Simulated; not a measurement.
# O8Re2Bi2, PBE: a self-consistent calculation at fixed positions

Program: an electronic-structure code (development build), plane waves with its own PAW datasets. The cell is strained, with displaced atoms. It was generated, and needn't be a real material.

## Input

Lengths are in Å, energies in eV and positions fractional. Keys for the starting density, mixing and convergence are left out.

```yaml
crystal:
  lattice:
    - [3.832766, 0.008202, 0.004026]
    - [1.900451, -7.465568, 0.017228]
    - [-0.005804, 0.011292, -5.536712]
  atoms:
    - { symbol: O, position: [0.187633, 0.61102, 0.50346] }
    - { symbol: O, position: [0.820259, 0.360033, 0.039996] }
    - { symbol: O, position: [0.828242, 0.37613, 0.504422] }
    - { symbol: O, position: [0.147911, 0.634875, 0.002304] }
    - { symbol: Re, position: [0.107785, 0.805783, 0.767465] }
    - { symbol: Re, position: [0.877522, 0.171244, 0.257629] }
    - { symbol: Bi, position: [0.283785, 0.391413, 0.744355] }
    - { symbol: Bi, position: [0.67272, 0.6192, 0.247559] }
    - { symbol: O, position: [0.595992, 0.829359, 0.754491] }
    - { symbol: O, position: [0.436736, 0.181986, 0.251415] }
    - { symbol: O, position: [0.005698, 0.001363, 0.015215] }
    - { symbol: O, position: [0.002032, 0.002431, 0.494549] }
kpoints:
  mp_grid: { grid: [5, 3, 3], shift: [0.0, 0.0, 0.5] }
magnetization:
  spin_polarized: false
scf:
  occupations: { method: fermi_dirac }
  lower_state_search: "off"
hamiltonian:
  pseudopotentials: { kind: paw }
  xc: pbe
basis:
  ecutwfc: 420
```

## Result

- Free energy: -51063.8202 eV per cell, -4255.3183 eV per atom (its zero depends on the PAW datasets)
- Energy extrapolated to zero smearing: -51063.7624 eV per cell
- Valence electrons: 108
- k-points at the start of the run: 23
- Spin: not polarised

Electrons near each atom are the smooth valence density's integral over a sphere (radii in Å: O 0.95, Re 1.40, Bi 1.40). The spheres may overlap, only waves up to 11 Å⁻¹ are summed, and the values aren't ionic charges.

| Atom | Electrons |
|---|---|
| O 1 | 5.76 |
| O 2 | 5.80 |
| O 3 | 5.74 |
| O 4 | 5.84 |
| Re 5 | 14.47 |
| Re 6 | 15.33 |
| Bi 7 | 12.76 |
| Bi 8 | 12.70 |
| O 9 | 5.75 |
| O 10 | 5.92 |
| O 11 | 5.75 |
| O 12 | 5.73 |

Long-wave Fourier components of the smooth valence density, as its integral over the cell times exp(-iG·r), in electrons:

| h k l | d, Å | Re | Im |
|---|---|---|---|
| 0 1 0 | 7.470 | -8.14 | 0.72 |
| 0 0 1 | 5.537 | 0.41 | -1.86 |
| 0 1 -1 | 4.457 | 17.6 | 3.95 |
| 0 1 1 | 4.439 | -14.7 | 0.94 |
| 0 2 0 | 3.735 | -6.77 | -1.71 |
| 1 0 0 | 3.716 | 18.7 | 0.78 |
| 1 1 0 | 3.709 | 18.7 | 2.49 |
| 0 2 -1 | 3.102 | 31.7 | 1.14 |
| 0 2 1 | 3.090 | -37.3 | -0.12 |
| 1 0 -1 | 3.087 | -21.5 | -1.95 |
| 1 1 -1 | 3.086 | 18.1 | 4.65 |
| 1 0 1 | 3.084 | 23.6 | 2.01 |
| 1 1 1 | 3.077 | -17.0 | -3.51 |
| 1 -1 0 | 3.044 | 0.94 | 2.35 |

This state isn't known to be the ground state.
